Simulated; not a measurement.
# S4Ag4Cu4, r2SCAN: a self-consistent calculation at fixed positions

Program: an electronic-structure code (development build), plane waves with its own PAW datasets. The cell matches entry 8103391 of the Crystallography Open Database, at 0.969 times its volume per atom.

## Input

Lengths are in Å, energies in eV and positions fractional. Keys for the starting density, mixing and convergence are left out.

```yaml
crystal:
  lattice:
    - [4.01822449, 0.0, 0.0]
    - [2.00911225, -3.29573585, -7.90778662]
    - [2.00911225, 3.29573585, -7.90778662]
  atoms:
    - { symbol: S, position: [0.125, 0.075, 0.675] }
    - { symbol: S, position: [0.625, 0.575, 0.175] }
    - { symbol: S, position: [0.375, 0.425, 0.825] }
    - { symbol: S, position: [0.875, 0.925, 0.325] }
    - { symbol: Ag, position: [0.0, 0.0, 0.0] }
    - { symbol: Ag, position: [0.5, 0.5, 0.5] }
    - { symbol: Ag, position: [0.25, 0.75, 0.75] }
    - { symbol: Ag, position: [0.75, 0.25, 0.25] }
    - { symbol: Cu, position: [0.125, 0.415, 0.335] }
    - { symbol: Cu, position: [0.625, 0.915, 0.835] }
    - { symbol: Cu, position: [0.375, 0.085, 0.165] }
    - { symbol: Cu, position: [0.875, 0.585, 0.665] }
kpoints:
  mp_grid: { grid: [5, 3, 3], shift: [0.5, 0.0, 0.0] }
magnetization:
  spin_polarized: true
scf:
  occupations: { method: fermi_dirac, width: 0.0107 }
hamiltonian:
  pseudopotentials: { kind: paw }
  xc: r2scan
basis:
  ecutwfc: 500
```

## Result

- Free energy: -60565.9265 eV per cell, -5047.1605 eV per atom (its zero depends on the PAW datasets)
- Energy extrapolated to zero smearing: -60565.9265 eV per cell
- Valence electrons: 176
- k-points at the start of the run: 16
- Spin: collinear, with every site's spin moment under 0.01 μB

Electrons near each atom are the smooth valence density's integral over a sphere (radii in Å: S 1.32, Ag 1.40, Cu 1.40). The spheres may overlap, only waves up to 11 Å⁻¹ are summed, and the values aren't ionic charges.

| Atom | Electrons |
|---|---|
| S 1 | 5.63 |
| S 2 | 5.63 |
| S 3 | 5.63 |
| S 4 | 5.63 |
| Ag 5 | 18.12 |
| Ag 6 | 18.12 |
| Ag 7 | 18.12 |
| Ag 8 | 18.12 |
| Cu 9 | 18.78 |
| Cu 10 | 18.78 |
| Cu 11 | 18.78 |
| Cu 12 | 18.78 |

Long-wave Fourier components of the smooth valence density, as its integral over the cell times exp(-iG·r), in electrons:

| h k l | d, Å | Re | Im |
|---|---|---|---|
| 0 2 2 | 3.954 | -20.3 | 0.00 |
| 1 0 1 | 3.431 | -0.60 | 0.00 |
| 1 1 0 | 3.431 | -0.60 | 0.00 |
| 0 1 -1 | 3.296 | 97.1 | 0.00 |
| 1 0 -1 | 3.147 | 4.07 | 0.00 |
| 1 1 2 | 3.147 | 4.07 | 0.00 |
| 1 2 1 | 3.147 | -4.07 | 0.00 |
| 1 -1 0 | 3.147 | -4.07 | 0.00 |
| 0 0 2 | 3.042 | -34.5 | 0.00 |
| 0 2 0 | 3.042 | 34.5 | 0.00 |
| 1 2 3 | 2.591 | 95.2 | 0.00 |
| 1 3 2 | 2.591 | 95.2 | 0.00 |
| 1 -2 -1 | 2.591 | 95.2 | 0.00 |
| 1 -1 -2 | 2.591 | 95.2 | 0.00 |

This state isn't known to be the ground state.
